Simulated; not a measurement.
# Mo2Te4, PBE: a self-consistent calculation at fixed positions

Program: an electronic-structure code (development build), plane waves with its own PAW datasets. The cell matches entry 2310465 of the Crystallography Open Database, at 0.999 times its volume per atom.

## Input

Lengths are in Å, energies in eV and positions fractional. Keys for the starting density, mixing and convergence are left out.

```yaml
crystal:
  lattice:
    - [3.51753028, 0.0, 0.0]
    - [-1.75876514, 3.04626718, 0.0]
    - [0.0, 0.0, 13.95816789]
  atoms:
    - { symbol: Mo, position: [0.3333, 0.6667, 0.25], spin: 2, spin_axis: [0.45487, -0.40425, -0.79352] }
    - { symbol: Mo, position: [0.6666, 0.3333, 0.75], spin: 2, spin_axis: [-0.21265, -0.59902, -0.77198] }
    - { symbol: Te, position: [0.3333, 0.6667, 0.625] }
    - { symbol: Te, position: [0.6666, 0.3333, 0.125] }
    - { symbol: Te, position: [0.3333, 0.6667, 0.875] }
    - { symbol: Te, position: [0.6667, 0.3334, 0.375] }
kpoints:
  mp_grid: { grid: [6, 6, 2], shift: [0.0, 0.0, 0.0] }
magnetization:
  noncollinear: true
  spin_orbit: false
scf:
  occupations: { method: fermi_dirac, width: 0.0203 }
hamiltonian:
  pseudopotentials: { kind: paw }
  xc: pbe
basis:
  ecutwfc: 420
```

## Result

- Free energy: -37833.2470 eV per cell, -6305.5412 eV per atom (its zero depends on the PAW datasets)
- Energy extrapolated to zero smearing: -37833.2470 eV per cell
- Valence electrons: 92
- k-points at the start of the run: 40
- Spin: spinor wavefunctions, with every site's spin moment under 0.01 μB

Electrons near each atom are the smooth valence density's integral over a sphere (radii in Å: Mo 1.40, Te 1.40). The spheres may overlap, only waves up to 11 Å⁻¹ are summed, and the values aren't ionic charges.

| Atom | Electrons |
|---|---|
| Mo 1 | 12.79 |
| Mo 2 | 12.79 |
| Te 3 | 14.26 |
| Te 4 | 14.26 |
| Te 5 | 14.26 |
| Te 6 | 14.26 |

Long-wave Fourier components of the smooth valence density, as its integral over the cell times exp(-iG·r), in electrons:

| h k l | d, Å | Re | Im |
|---|---|---|---|
| 0 0 2 | 6.979 | -24.7 | 0.00 |
| 0 0 4 | 3.490 | -24.4 | 0.00 |
| 1 0 0 | 3.046 | -27.0 | -0.01 |
| 1 -1 0 | 3.046 | -27.0 | -0.01 |
| 0 1 0 | 3.046 | -26.9 | 0.00 |
| 1 0 1 | 2.976 | 9.56 | 0.00 |
| 1 0 -1 | 2.976 | -9.57 | 0.00 |
| 1 -1 1 | 2.976 | -9.56 | 0.00 |
| 1 -1 -1 | 2.976 | 9.56 | 0.00 |
| 0 1 1 | 2.976 | -9.56 | 0.00 |
| 0 1 -1 | 2.976 | 9.56 | -0.01 |
| 1 0 2 | 2.792 | 7.05 | 0.01 |
| 1 0 -2 | 2.792 | 7.05 | 0.00 |
| 1 -1 2 | 2.792 | 7.05 | 0.00 |

This state isn't known to be the ground state.
